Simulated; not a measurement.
# Dy2Ag4In2, r2SCAN with spin-orbit coupling: a self-consistent calculation at fixed positions

Program: an electronic-structure code (development build), plane waves with its own PAW datasets. The cell is a known structure type with other elements put in, at an estimated volume. It was generated, and needn't be a real material.

## Input

Lengths are in Å, energies in eV and positions fractional. Keys for the starting density, mixing and convergence are left out.

```yaml
crystal:
  lattice:
    - [3.506203, 7.012406, 3.506203]
    - [3.506203, 0.0, 3.506203]
    - [-3.506203, 0.0, 3.506203]
  atoms:
    - { symbol: Dy, position: [0.0, 0.5, 0.5], spin: 5, spin_axis: [-0.52962, 0.50473, 0.68173] }
    - { symbol: Dy, position: [0.5, 0.5, 0.0], spin: 5, spin_axis: [-0.52962, 0.50473, 0.68173] }
    - { symbol: Ag, position: [0.25, 0.25, 0.0] }
    - { symbol: Ag, position: [0.75, 0.25, 0.5] }
    - { symbol: Ag, position: [0.25, 0.75, 0.5] }
    - { symbol: Ag, position: [0.75, 0.75, 0.0] }
    - { symbol: In, position: [0.0, 0.0, 0.0] }
    - { symbol: In, position: [0.5, 0.0, 0.5] }
kpoints:
  mp_grid: { grid: [3, 5, 4], shift: [0.0, 0.5, 0.0] }
magnetization:
  noncollinear: true
  spin_orbit: true
scf:
  occupations: { method: fermi_dirac }
hamiltonian:
  pseudopotentials: { kind: paw_fr }
  xc: r2scan
basis:
  ecutwfc: 500
```

## Result

- Free energy: -62788.2674 eV per cell, -7848.5334 eV per atom (its zero depends on the PAW datasets)
- Energy extrapolated to zero smearing: -62788.1529 eV per cell
- Valence electrons: 142
- k-points at the start of the run: 31
- Spin: spinor wavefunctions
- Total spin moment of the cell: about (-5.1, 4.8, 6.5) μB

Electrons near each atom are the smooth valence density's integral over a sphere (radii in Å: Dy 1.40, Ag 1.40, In 1.40). The spheres may overlap, only waves up to 11 Å⁻¹ are summed, and the values aren't ionic charges. The spin moments are the program's own, under a smooth weight round each atom that overlaps its neighbours', so an atom can show some of a neighbour's spin and they needn't add up to the total.

| Atom | Electrons | Spin moment (x, y, z), μB |
|---|---|---|
| Dy 1 | 17.76 | -2.41, 2.30, 3.10 |
| Dy 2 | 17.76 | -2.41, 2.30, 3.10 |
| Ag 3 | 18.12 | 0.00, 0.00, 0.00 |
| Ag 4 | 18.12 | 0.00, 0.00, 0.00 |
| Ag 5 | 18.12 | 0.00, 0.00, 0.00 |
| Ag 6 | 18.12 | 0.00, 0.00, 0.00 |
| In 7 | 11.46 | 0.00, 0.00, 0.00 |
| In 8 | 11.46 | 0.00, 0.00, 0.00 |

Long-wave Fourier components of the smooth valence density, as its integral over the cell times exp(-iG·r), in electrons:

| h k l | d, Å | Re | Im |
|---|---|---|---|
| 0 1 0 | 4.049 | -11.1 | 0.00 |
| 1 0 -1 | 4.049 | -11.1 | 0.00 |
| 2 1 0 | 4.049 | -11.1 | 0.00 |
| 1 0 1 | 4.049 | -11.1 | 0.00 |
| 1 1 -1 | 3.506 | -11.1 | 0.00 |
| 1 1 1 | 3.506 | -11.1 | 0.00 |
| 2 0 0 | 3.506 | -11.1 | 0.00 |
| 0 0 2 | 2.479 | 76.8 | 0.00 |
| 1 -1 -1 | 2.479 | 76.8 | 0.00 |
| 2 2 0 | 2.479 | 76.8 | 0.00 |
| 3 1 1 | 2.479 | 76.9 | 0.00 |
| 3 1 -1 | 2.479 | 76.8 | 0.00 |
| 1 -1 1 | 2.479 | 76.8 | 0.00 |
| 0 1 2 | 2.114 | -8.20 | 0.00 |

This state isn't known to be the ground state. An open f shell has many self-consistent states, and a run often ends in a higher one.
